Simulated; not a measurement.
# Sn4Pd4La4, PBE: a self-consistent calculation at fixed positions

Program: an electronic-structure code (development build), plane waves with its own PAW datasets. The cell is a known structure type with other elements put in, then strained and with its atoms displaced. It was generated, and needn't be a real material.

## Input

Lengths are in Å, energies in eV and positions fractional. Keys for the starting density, mixing and convergence are left out.

```yaml
crystal:
  lattice:
    - [7.574221, 0.250795, -0.030479]
    - [0.156477, 4.775083, -0.072711]
    - [-0.032269, -0.123385, 7.515367]
  atoms:
    - { symbol: Sn, position: [0.308101, 0.245201, 0.392589] }
    - { symbol: Sn, position: [0.194085, 0.766353, 0.912204] }
    - { symbol: Sn, position: [0.796449, 0.25815, 0.085837] }
    - { symbol: Sn, position: [0.7232, 0.785275, 0.571209] }
    - { symbol: Pd, position: [0.204186, 0.206816, 0.09642] }
    - { symbol: Pd, position: [0.289235, 0.763071, 0.563919] }
    - { symbol: Pd, position: [0.666001, 0.245049, 0.416661] }
    - { symbol: Pd, position: [0.771052, 0.742207, 0.898719] }
    - { symbol: La, position: [0.999181, 0.248343, 0.730109] }
    - { symbol: La, position: [0.508409, 0.76731, 0.176002] }
    - { symbol: La, position: [0.498045, 0.269014, 0.80251] }
    - { symbol: La, position: [0.990957, 0.730754, 0.276336] }
kpoints:
  mp_grid: { grid: [3, 4, 3], shift: [0.5, 0.0, 0.5] }
magnetization:
  spin_polarized: false
scf:
  occupations: { method: fermi_dirac }
  lower_state_search: "off"
hamiltonian:
  pseudopotentials: { kind: paw }
  xc: pbe
basis:
  ecutwfc: 420
```

## Result

- Free energy: -76996.8002 eV per cell, -6416.4000 eV per atom (its zero depends on the PAW datasets)
- Energy extrapolated to zero smearing: -76996.6602 eV per cell
- Valence electrons: 172
- k-points at the start of the run: 19
- Spin: not polarised

Electrons near each atom are the smooth valence density's integral over a sphere (radii in Å: Sn 1.40, Pd 1.40, La 1.40). The spheres may overlap, only waves up to 11 Å⁻¹ are summed, and the values aren't ionic charges.

| Atom | Electrons |
|---|---|
| Sn 1 | 12.60 |
| Sn 2 | 12.57 |
| Sn 3 | 12.55 |
| Sn 4 | 12.55 |
| Pd 5 | 17.61 |
| Pd 6 | 17.32 |
| Pd 7 | 17.44 |
| Pd 8 | 17.49 |
| La 9 | 8.29 |
| La 10 | 8.35 |
| La 11 | 8.27 |
| La 12 | 8.31 |

Long-wave Fourier components of the smooth valence density, as its integral over the cell times exp(-iG·r), in electrons:

| h k l | d, Å | Re | Im |
|---|---|---|---|
| 1 0 0 | 7.562 | -4.19 | 0.60 |
| 0 0 1 | 7.513 | 2.10 | -3.20 |
| 1 0 -1 | 5.348 | 23.2 | -2.03 |
| 1 0 1 | 5.311 | 14.2 | 3.80 |
| 0 1 0 | 4.766 | 7.49 | 0.19 |
| 1 1 0 | 4.157 | -2.32 | -0.47 |
| 0 1 -1 | 4.082 | 26.2 | 0.07 |
| 0 1 1 | 3.968 | -27.3 | -2.41 |
| 1 -1 0 | 3.917 | 1.44 | -8.63 |
| 2 0 0 | 3.781 | -52.9 | -6.67 |
| 0 0 2 | 3.756 | 23.7 | 3.63 |
| 1 1 -1 | 3.686 | -10.5 | -13.6 |
| 1 1 1 | 3.590 | -10.2 | -9.65 |
| 1 -1 1 | 3.506 | 10.1 | 1.40 |

This state isn't known to be the ground state.
